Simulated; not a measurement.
# Sn2Y2Au2, a composed functional: a self-consistent calculation at fixed positions

Program: an electronic-structure code (development build), plane waves with its own PAW datasets. The cell is strained, with displaced atoms. It was generated, and needn't be a real material.

## Input

Lengths are in Å, energies in eV and positions fractional. Keys for the starting density, mixing and convergence are left out.

```yaml
crystal:
  lattice:
    - [2.364394, 4.077106, 0.012112]
    - [-2.396962, 4.095909, -0.023724]
    - [0.056995, -0.010663, 7.480425]
  atoms:
    - { symbol: Sn, position: [0.623665, 0.699601, 0.458878] }
    - { symbol: Sn, position: [0.358677, 0.335935, 0.973921] }
    - { symbol: "Y", position: [0.069477, 0.955051, 0.271469] }
    - { symbol: "Y", position: [0.956903, 0.041962, 0.771596] }
    - { symbol: Au, position: [0.651781, 0.638941, 0.07753] }
    - { symbol: Au, position: [0.364814, 0.334338, 0.588447] }
kpoints:
  mp_grid: { grid: [3, 3, 1], shift: [0, 0, 0] }
magnetization:
  spin_polarized: false
scf:
  occupations: { method: fermi_dirac, width: 0.0134 }
hamiltonian:
  pseudopotentials: { kind: paw }
  xc: { preset: r2scan0, exx: 0.095 }
basis:
  ecutwfc: 500
```

## Result

The hybrid ran on the mesh above. Its free energy and density were then corrected to a 5×4×3 mesh, by adding the change that an r2SCAN run showed between the two meshes.

- Free energy: -46125.1948 eV per cell, -7687.5325 eV per atom (its zero depends on the PAW datasets)
- Valence electrons: 88
- k-points at the start of the run: 5
- Spin: not polarised

Electrons near each atom are the smooth valence density's integral over a sphere (radii in Å: Sn 1.40, Y 1.40, Au 1.40). The spheres may overlap, only waves up to 11 Å⁻¹ are summed, and the values aren't ionic charges.

| Atom | Electrons |
|---|---|
| Sn 1 | 12.44 |
| Sn 2 | 12.44 |
| Y 3 | 8.87 |
| Y 4 | 8.80 |
| Au 5 | 18.01 |
| Au 6 | 17.96 |

Long-wave Fourier components of the smooth valence density, as the integral over the cell of the density times exp(-iG·r), in electrons:

| h k l | d, Å | Re | Im |
|---|---|---|---|
| 0 0 1 | 7.480 | 0.84 | -0.13 |
| 0 1 0 | 4.128 | -11.7 | -0.33 |
| 1 0 0 | 4.100 | -18.8 | -0.92 |
| 1 1 0 | 4.086 | -2.43 | -0.85 |
| 0 0 2 | 3.740 | 19.0 | -12.5 |
| 0 1 -1 | 3.636 | -22.0 | 1.50 |
| 1 0 1 | 3.613 | 10.4 | 5.41 |
| 0 1 1 | 3.592 | 14.2 | 2.35 |
| 1 1 -1 | 3.590 | 19.0 | -5.34 |
| 1 1 1 | 3.582 | -16.0 | -5.43 |
| 1 0 -1 | 3.578 | -7.69 | 5.28 |
| 0 1 -2 | 2.792 | -17.9 | -10.2 |
| 1 0 2 | 2.779 | -24.9 | 10.8 |
| 1 1 -2 | 2.763 | -19.2 | -5.08 |

This state isn't known to be the ground state.
